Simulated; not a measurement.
# Al2H8Na2, PBE: a self-consistent calculation at fixed positions

Program: an electronic-structure code (development build), plane waves with its own PAW datasets. The cell is disordered. It was generated, and needn't be a real material.

## Input

Lengths are in Å, energies in eV and positions fractional. Keys for the starting density, mixing and convergence are left out.

```yaml
crystal:
  lattice:
    - [5.767486, 0.177067, 0.2662]
    - [0.17079, 4.630415, 1.074455]
    - [1.240711, 0.768837, 6.069727]
  atoms:
    - { symbol: Al, position: [0.261615, 0.725589, 0.914111] }
    - { symbol: Al, position: [0.081644, 0.13586, 0.145632] }
    - { symbol: H, position: [0.794602, 0.757144, 0.37023] }
    - { symbol: H, position: [0.774135, 0.892116, 0.121261] }
    - { symbol: H, position: [0.835852, 0.560766, 0.209179] }
    - { symbol: H, position: [0.089328, 0.100151, 0.72533] }
    - { symbol: H, position: [0.940581, 0.83279, 0.779085] }
    - { symbol: H, position: [0.964002, 0.371357, 0.391268] }
    - { symbol: H, position: [0.050507, 0.670728, 0.358726] }
    - { symbol: H, position: [0.476456, 0.913988, 0.257706] }
    - { symbol: Na, position: [0.419152, 0.358445, 0.390816] }
    - { symbol: Na, position: [0.727337, 0.378846, 0.805407] }
kpoints:
  mp_grid: { grid: [3, 4, 3], shift: [0.5, 0.0, 0.0] }
magnetization:
  spin_polarized: false
scf:
  occupations: { method: fermi_dirac, width: 0.0562 }
  lower_state_search: "off"
hamiltonian:
  pseudopotentials: { kind: paw }
  xc: pbe
basis:
  ecutwfc: 420
```

## Result

- Free energy: -4166.3823 eV per cell, -347.1985 eV per atom (its zero depends on the PAW datasets)
- Energy extrapolated to zero smearing: -4166.3724 eV per cell
- Valence electrons: 32
- k-points at the start of the run: 19
- Spin: not polarised

Electrons near each atom are the smooth valence density's integral over a sphere (radii in Å: Al 1.40, H 0.66, Na 1.40). The spheres may overlap, only waves up to 11 Å⁻¹ are summed, and the values aren't ionic charges.

| Atom | Electrons |
|---|---|
| Al 1 | 1.76 |
| Al 2 | 1.77 |
| H 3 | 0.51 |
| H 4 | 0.50 |
| H 5 | 0.52 |
| H 6 | 0.54 |
| H 7 | 0.54 |
| H 8 | 0.54 |
| H 9 | 0.55 |
| H 10 | 0.53 |
| Na 11 | 8.22 |
| Na 12 | 8.21 |

Long-wave Fourier components of the smooth valence density, as the integral over the cell of the density times exp(-iG·r), in electrons:

| h k l | d, Å | Re | Im |
|---|---|---|---|
| 0 0 1 | 5.690 | -1.72 | -0.57 |
| 1 0 0 | 5.597 | -3.36 | 3.34 |
| 1 0 1 | 4.565 | -3.11 | 6.95 |
| 0 1 0 | 4.461 | -8.70 | -8.22 |
| 0 1 1 | 4.288 | 4.34 | 1.65 |
| 1 1 1 | 3.718 | 10.0 | 0.51 |
| 1 0 -1 | 3.589 | 11.1 | 1.45 |
| 1 -1 0 | 3.507 | 3.01 | -8.53 |
| 1 1 0 | 3.471 | 5.15 | 1.91 |
| 1 -1 -1 | 3.158 | -9.37 | 6.77 |
| 0 1 -1 | 3.045 | 0.57 | 3.77 |
| 0 1 2 | 2.883 | 8.64 | -6.49 |
| 1 1 2 | 2.846 | -7.23 | 9.06 |
| 0 0 2 | 2.845 | -5.93 | 11.6 |

This state isn't known to be the ground state.
